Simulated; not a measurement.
# Pr2O2Te, a composed functional: a self-consistent calculation at fixed positions

Program: an electronic-structure code (development build), plane waves with its own PAW datasets. The cell is a slab in vacuum. It was generated, and needn't be a real material.

## Input

Lengths are in Å, energies in eV and positions fractional. Keys for the starting density, mixing and convergence are left out.

```yaml
crystal:
  lattice:
    - [4.011282, 0.0, 0.0]
    - [2.074413, -6.679466, 0.0]
    - [0.0, 0.0, 10.936665]
  atoms:
    - { symbol: Pr, position: [0.262809, 0.463621, 0.293311] }
    - { symbol: Pr, position: [0.660166, 0.718147, 0.045841] }
    - { symbol: O, position: [0.216537, 0.540842, 0.087003] }
    - { symbol: O, position: [0.689666, 0.656541, 0.262453] }
    - { symbol: Te, position: [0.956524, 0.088982, 0.172669] }
kpoints:
  mp_grid: { grid: [5, 3, 1], shift: [0.0, 0.0, 0.0] }
magnetization:
  spin_polarized: false
scf:
  occupations: { method: fermi_dirac }
  lower_state_search: "off"
hamiltonian:
  pseudopotentials: { kind: paw }
  xc:
    exchange: { pbe: { weight: 1.0, kappa: 0.884, mu: 0.2323 } }
    correlation: lda
basis:
  ecutwfc: 420
```

## Result

- Free energy: -22245.7100 eV per cell, -4449.1420 eV per atom (its zero depends on the PAW datasets)
- Energy extrapolated to zero smearing: -22245.2370 eV per cell
- Valence electrons: 54
- k-points at the start of the run: 8
- Spin: not polarised

Electrons near each atom are the smooth valence density's integral over a sphere (radii in Å: Pr 1.40, O 0.95, Te 1.40). The spheres may overlap, only waves up to 11 Å⁻¹ are summed, and the values aren't ionic charges.

| Atom | Electrons |
|---|---|
| Pr 1 | 10.41 |
| Pr 2 | 10.42 |
| O 3 | 5.65 |
| O 4 | 5.61 |
| Te 5 | 14.11 |

Long-wave Fourier components of the smooth valence density, as its integral over the cell times exp(-iG·r), in electrons:

| h k l | d, Å | Re | Im |
|---|---|---|---|
| 0 0 1 | 10.937 | 20.1 | -37.7 |
| 0 1 0 | 6.679 | -8.91 | 6.58 |
| 0 1 1 | 5.700 | 1.29 | 12.6 |
| 0 1 -1 | 5.700 | 1.71 | 1.60 |
| 0 0 2 | 5.468 | -10.9 | -15.7 |
| 0 1 2 | 4.231 | 0.82 | 0.62 |
| 0 1 -2 | 4.231 | -0.28 | 15.5 |
| 1 1 0 | 3.853 | 1.75 | -0.10 |
| 1 0 0 | 3.831 | 5.57 | 1.71 |
| 0 0 3 | 3.646 | 0.08 | 0.53 |
| 1 1 1 | 3.634 | 1.78 | -7.30 |
| 1 1 -1 | 3.634 | -0.24 | 0.84 |
| 1 0 1 | 3.615 | 2.30 | -2.14 |
| 1 0 -1 | 3.615 | 2.81 | 10.6 |

This state isn't known to be the ground state.
